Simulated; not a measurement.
# Cs2YCl6Na, r2SCAN: a self-consistent calculation at fixed positions

Program: an electronic-structure code (development build), plane waves with its own PAW datasets. The cell matches entry 4344487 of the Crystallography Open Database, at 1.043 times its volume per atom.

## Input

Lengths are in Å, energies in eV and positions fractional. Keys for the starting density, mixing and convergence are left out.

```yaml
crystal:
  lattice:
    - [0.0, 5.445027, 5.445027]
    - [5.445027, 0.0, 5.445027]
    - [5.445027, 5.445027, 0.0]
  atoms:
    - { symbol: Cs, position: [0.25, 0.25, 0.25] }
    - { symbol: Cs, position: [0.75, 0.75, 0.75] }
    - { symbol: "Y", position: [0.0, 0.0, 0.0] }
    - { symbol: Cl, position: [0.7561, 0.2439, 0.2439] }
    - { symbol: Cl, position: [0.2439, 0.7561, 0.2439] }
    - { symbol: Cl, position: [0.2439, 0.7561, 0.7561] }
    - { symbol: Cl, position: [0.7561, 0.2439, 0.7561] }
    - { symbol: Cl, position: [0.2439, 0.2439, 0.7561] }
    - { symbol: Cl, position: [0.7561, 0.7561, 0.2439] }
    - { symbol: Na, position: [0.5, 0.5, 0.5] }
kpoints:
  mp_grid: { grid: [3, 3, 3], shift: [0.0, 0.0, 0.0] }
magnetization:
  spin_polarized: false
scf:
  occupations: { method: cold, width: 0.0742 }
  lower_state_search: "off"
hamiltonian:
  pseudopotentials: { kind: paw }
  xc: r2scan
basis:
  ecutwfc: 500
```

## Result

- Free energy: -23246.0428 eV per cell, -2324.6043 eV per atom (its zero depends on the PAW datasets)
- Energy extrapolated to zero smearing: -23246.0428 eV per cell
- Valence electrons: 80
- k-points at the start of the run: 4
- Spin: not polarised

Electrons near each atom are the smooth valence density's integral over a sphere (radii in Å: Cs 1.40, Y 1.40, Cl 1.28, Na 1.40). The spheres may overlap, only waves up to 11 Å⁻¹ are summed, and the values aren't ionic charges.

| Atom | Electrons |
|---|---|
| Cs 1 | 6.67 |
| Cs 2 | 6.67 |
| Y 3 | 8.74 |
| Cl 4 | 6.25 |
| Cl 5 | 6.25 |
| Cl 6 | 6.25 |
| Cl 7 | 6.25 |
| Cl 8 | 6.25 |
| Cl 9 | 6.25 |
| Na 10 | 8.24 |

Long-wave Fourier components of the smooth valence density, as its integral over the cell times exp(-iG·r), in electrons:

| h k l | d, Å | Re | Im |
|---|---|---|---|
| 0 0 1 | 6.287 | 2.03 | 0.00 |
| 0 1 0 | 6.287 | 2.03 | 0.00 |
| 1 0 0 | 6.287 | 2.03 | 0.00 |
| 1 1 1 | 6.287 | 2.03 | 0.00 |
| 0 1 1 | 5.445 | 15.4 | 0.00 |
| 1 0 1 | 5.445 | 15.4 | 0.00 |
| 1 1 0 | 5.445 | 15.4 | 0.00 |
| 0 1 -1 | 3.850 | 13.3 | 0.00 |
| 1 0 -1 | 3.850 | 13.3 | 0.00 |
| 1 1 2 | 3.850 | 13.3 | 0.00 |
| 1 -1 0 | 3.850 | 13.3 | 0.00 |
| 1 2 1 | 3.850 | 13.3 | 0.00 |
| 2 1 1 | 3.850 | 13.3 | 0.00 |
| 0 1 2 | 3.284 | -1.50 | 0.00 |

This state isn't known to be the ground state.
